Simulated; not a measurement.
# In2O4Tm2GaAs, r2SCAN: a self-consistent calculation at fixed positions

Program: an electronic-structure code (development build), plane waves with its own PAW datasets. The cell is a stack of two films. It was generated, and needn't be a real material.

## Input

Lengths are in Å, energies in eV and positions fractional. Keys for the starting density, mixing and convergence are left out.

```yaml
crystal:
  lattice:
    - [4.222282, 0.006896, -0.004618]
    - [2.105169, -3.739694, 0.047852]
    - [-0.01283, -0.160919, 11.383455]
  atoms:
    - { symbol: In, position: [0.21141, 0.533026, 0.295412] }
    - { symbol: In, position: [0.539409, 0.856924, 0.628678] }
    - { symbol: O, position: [0.878458, 0.198247, 0.21144] }
    - { symbol: O, position: [0.209479, 0.528995, 0.552241] }
    - { symbol: O, position: [0.209034, 0.526189, 0.038377] }
    - { symbol: O, position: [0.546604, 0.867379, 0.385104] }
    - { symbol: Tm, position: [0.517233, 0.87053, 0.122482] }
    - { symbol: Tm, position: [0.860159, 0.20288, 0.467086] }
    - { symbol: Ga, position: [0.274617, 0.927056, 0.812345] }
    - { symbol: As, position: [0.616111, 0.241792, 0.875579] }
kpoints:
  mp_grid: { grid: [5, 5, 2], shift: [0.5, 0.0, 0.5] }
magnetization:
  spin_polarized: false
scf:
  occupations: { method: methfessel_paxton, width: 0.0145 }
  lower_state_search: standard
hamiltonian:
  pseudopotentials: { kind: paw }
  xc: r2scan
basis:
  ecutwfc: 500
```

## Result

- Free energy: -47997.4552 eV per cell, -4799.7455 eV per atom (its zero depends on the PAW datasets)
- Energy extrapolated to zero smearing: -47997.4552 eV per cell
- Valence electrons: 124
- k-points at the start of the run: 25
- Spin: not polarised

Electrons near each atom are the smooth valence density's integral over a sphere (radii in Å: In 1.40, O 0.95, Tm 1.40, Ga 1.40, As 1.40). The spheres may overlap, only waves up to 11 Å⁻¹ are summed, and the values aren't ionic charges.

| Atom | Electrons |
|---|---|
| In 1 | 11.32 |
| In 2 | 11.49 |
| O 3 | 5.53 |
| O 4 | 5.53 |
| O 5 | 5.49 |
| O 6 | 5.55 |
| Tm 7 | 20.65 |
| Tm 8 | 20.81 |
| Ga 9 | 12.17 |
| As 10 | 13.94 |

Long-wave Fourier components of the smooth valence density, as its integral over the cell times exp(-iG·r), in electrons:

| h k l | d, Å | Re | Im |
|---|---|---|---|
| 0 0 1 | 11.380 | -5.55 | -10.2 |
| 0 0 2 | 5.690 | 6.58 | 1.20 |
| 0 0 3 | 3.793 | -29.6 | -7.06 |
| 0 1 0 | 3.742 | 18.6 | -1.52 |
| 1 0 0 | 3.682 | -21.1 | 1.74 |
| 1 1 0 | 3.672 | 4.97 | -10.2 |
| 0 1 1 | 3.584 | 7.37 | 16.9 |
| 0 1 -1 | 3.526 | 0.10 | 2.64 |
| 1 0 -1 | 3.519 | -22.6 | -3.65 |
| 1 1 1 | 3.507 | -8.72 | 11.0 |
| 1 0 1 | 3.488 | -16.5 | -15.2 |
| 1 1 -1 | 3.483 | -10.9 | -3.59 |
| 0 1 2 | 3.167 | 22.4 | -17.3 |
| 1 0 -2 | 3.114 | 9.67 | 1.29 |

This state isn't known to be the ground state.
